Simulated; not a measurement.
# O8W2Co2, a composed functional: a self-consistent calculation at fixed positions

Program: an electronic-structure code (development build), plane waves with its own PAW datasets. The cell matches entry 8103677 of the Crystallography Open Database, at 1.033 times its volume per atom.

## Input

Lengths are in Å, energies in eV and positions fractional. Keys for the starting density, mixing and convergence are left out.

```yaml
crystal:
  lattice:
    - [4.720018, 0.0, 0.0]
    - [0.0, 5.74846, 0.0]
    - [0.0, 0.0, 5.004747]
  atoms:
    - { symbol: O, position: [0.254, 0.3757, 0.3939] }
    - { symbol: O, position: [0.746, 0.3757, 0.1061] }
    - { symbol: O, position: [0.746, 0.6243, 0.6061] }
    - { symbol: O, position: [0.254, 0.6243, 0.8939] }
    - { symbol: W, position: [0.0, 0.1773, 0.25] }
    - { symbol: W, position: [0.0, 0.8227, 0.75] }
    - { symbol: O, position: [0.2176, 0.108, 0.9321] }
    - { symbol: O, position: [0.7824, 0.108, 0.5679] }
    - { symbol: O, position: [0.7824, 0.892, 0.0679] }
    - { symbol: O, position: [0.2176, 0.892, 0.4321] }
    - { symbol: Co, position: [0.5, 0.6712, 0.25] }
    - { symbol: Co, position: [0.5, 0.3288, 0.75] }
kpoints:
  mp_grid: { grid: [4, 3, 4], shift: [0.5, 0.5, 0.5] }
magnetization:
  spin_polarized: false
scf:
  occupations: { method: cold, width: 0.1752 }
  lower_state_search: "off"
hamiltonian:
  pseudopotentials: { kind: paw }
  xc:
    exchange: { pbe: { weight: 1.0, kappa: 0.829, mu: 0.1541 } }
    correlation: pbe
basis:
  ecutwfc: 420
```

## Result

- Free energy: -35275.2247 eV per cell, -2939.6021 eV per atom (its zero depends on the PAW datasets)
- Energy extrapolated to zero smearing: -35275.2153 eV per cell
- Valence electrons: 110
- k-points at the start of the run: 16
- Spin: not polarised

Electrons near each atom are the smooth valence density's integral over a sphere (radii in Å: O 0.95, W 1.40, Co 1.39). The spheres may overlap, only waves up to 11 Å⁻¹ are summed, and the values aren't ionic charges.

| Atom | Electrons |
|---|---|
| O 1 | 5.71 |
| O 2 | 5.71 |
| O 3 | 5.71 |
| O 4 | 5.71 |
| W 5 | 13.50 |
| W 6 | 13.50 |
| O 7 | 5.73 |
| O 8 | 5.73 |
| O 9 | 5.73 |
| O 10 | 5.73 |
| Co 11 | 16.41 |
| Co 12 | 16.41 |

Long-wave Fourier components of the smooth valence density, as its integral over the cell times exp(-iG·r), in electrons:

| h k l | d, Å | Re | Im |
|---|---|---|---|
| 0 1 0 | 5.748 | -3.10 | 0.00 |
| 1 0 0 | 4.720 | -5.17 | 0.00 |
| 0 1 1 | 3.775 | 4.86 | 0.00 |
| 0 1 -1 | 3.775 | -4.86 | 0.00 |
| 1 1 0 | 3.648 | 23.8 | 0.00 |
| 1 -1 0 | 3.648 | 23.8 | 0.00 |
| 1 1 1 | 2.948 | -33.3 | 0.00 |
| 1 1 -1 | 2.948 | 33.0 | 0.00 |
| 1 -1 1 | 2.948 | 33.3 | 0.00 |
| 1 -1 -1 | 2.948 | -33.0 | 0.00 |
| 0 2 0 | 2.874 | -18.0 | 0.00 |
| 0 0 2 | 2.502 | -20.2 | 0.00 |
| 0 2 1 | 2.492 | -12.1 | 0.00 |
| 0 2 -1 | 2.492 | 12.1 | 0.00 |

This state isn't known to be the ground state.
